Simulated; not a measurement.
# Se8Cr5H, r2SCAN: a self-consistent calculation at fixed positions

Program: an electronic-structure code (development build), plane waves with its own PAW datasets. The cell is a known structure type with other elements put in, at an estimated volume. It was generated, and needn't be a real material.

## Input

Lengths are in Å, energies in eV and positions fractional. Keys for the starting density, mixing and convergence are left out.

```yaml
crystal:
  lattice:
    - [0.0, 3.44212, 0.0]
    - [8.90092, -1.72106, 0.0]
    - [2.190098, 0.0, -8.3959]
  atoms:
    - { symbol: Se, position: [0.2406, 0.4812, 0.8409] }
    - { symbol: Se, position: [0.7594, 0.5188, 0.1591] }
    - { symbol: Cr, position: [0.0, 0.0, 0.0] }
    - { symbol: Cr, position: [0.2947, 0.5894, 0.3356] }
    - { symbol: Cr, position: [0.7053, 0.4106, 0.6644] }
    - { symbol: Se, position: [0.5749, 0.1498, 0.8441] }
    - { symbol: Se, position: [0.4251, 0.8502, 0.1559] }
    - { symbol: Cr, position: [0.3408, 0.6816, 0.9839] }
    - { symbol: Cr, position: [0.6592, 0.3184, 0.0161] }
    - { symbol: H, position: [0.5, 0.0, 0.5] }
    - { symbol: Se, position: [0.1712, 0.3424, 0.5111] }
    - { symbol: Se, position: [0.8288, 0.6576, 0.4889] }
    - { symbol: Se, position: [0.0885, 0.177, 0.166] }
    - { symbol: Se, position: [0.9115, 0.823, 0.834] }
kpoints:
  mp_grid: { grid: [5, 2, 2], shift: [0.5, 0.0, 0.5] }
magnetization:
  spin_polarized: false
scf:
  occupations: { method: fermi_dirac }
  lower_state_search: "off"
hamiltonian:
  pseudopotentials: { kind: paw }
  xc: r2scan
basis:
  ecutwfc: 500
```

## Result

- Free energy: -60753.2740 eV per cell, -4339.5196 eV per atom (its zero depends on the PAW datasets)
- Energy extrapolated to zero smearing: -60752.9198 eV per cell
- Valence electrons: 199
- k-points at the start of the run: 10
- Spin: not polarised

Electrons near each atom are the smooth valence density's integral over a sphere (radii in Å: Se 1.40, Cr 1.40, H 0.66). The spheres may overlap, only waves up to 11 Å⁻¹ are summed, and the values aren't ionic charges.

| Atom | Electrons |
|---|---|
| Se 1 | 15.33 |
| Se 2 | 15.33 |
| Cr 3 | 13.86 |
| Cr 4 | 13.81 |
| Cr 5 | 13.81 |
| Se 6 | 15.33 |
| Se 7 | 15.33 |
| Cr 8 | 13.83 |
| Cr 9 | 13.83 |
| H 10 | 0.45 |
| Se 11 | 15.25 |
| Se 12 | 15.25 |
| Se 13 | 15.24 |
| Se 14 | 15.24 |

Long-wave Fourier components of the smooth valence density, as its integral over the cell times exp(-iG·r), in electrons:

| h k l | d, Å | Re | Im |
|---|---|---|---|
| 0 1 0 | 8.613 | -34.5 | 0.00 |
| 0 0 1 | 8.396 | 43.0 | 0.00 |
| 0 1 1 | 6.953 | 39.7 | 0.00 |
| 0 1 -1 | 5.372 | 17.0 | 0.00 |
| 0 2 0 | 4.306 | -1.78 | 0.00 |
| 0 2 1 | 4.297 | -17.5 | 0.00 |
| 0 1 2 | 4.216 | -18.5 | 0.00 |
| 0 0 2 | 4.198 | 15.7 | 0.00 |
| 0 2 -1 | 3.491 | 20.1 | 0.00 |
| 0 2 2 | 3.476 | 6.49 | 0.00 |
| 0 1 -2 | 3.446 | 11.6 | 0.00 |
| 1 0 0 | 3.375 | 4.42 | 0.00 |
| 1 -1 0 | 3.375 | 4.42 | 0.00 |
| 1 0 1 | 3.187 | -21.7 | 0.00 |

This state isn't known to be the ground state.
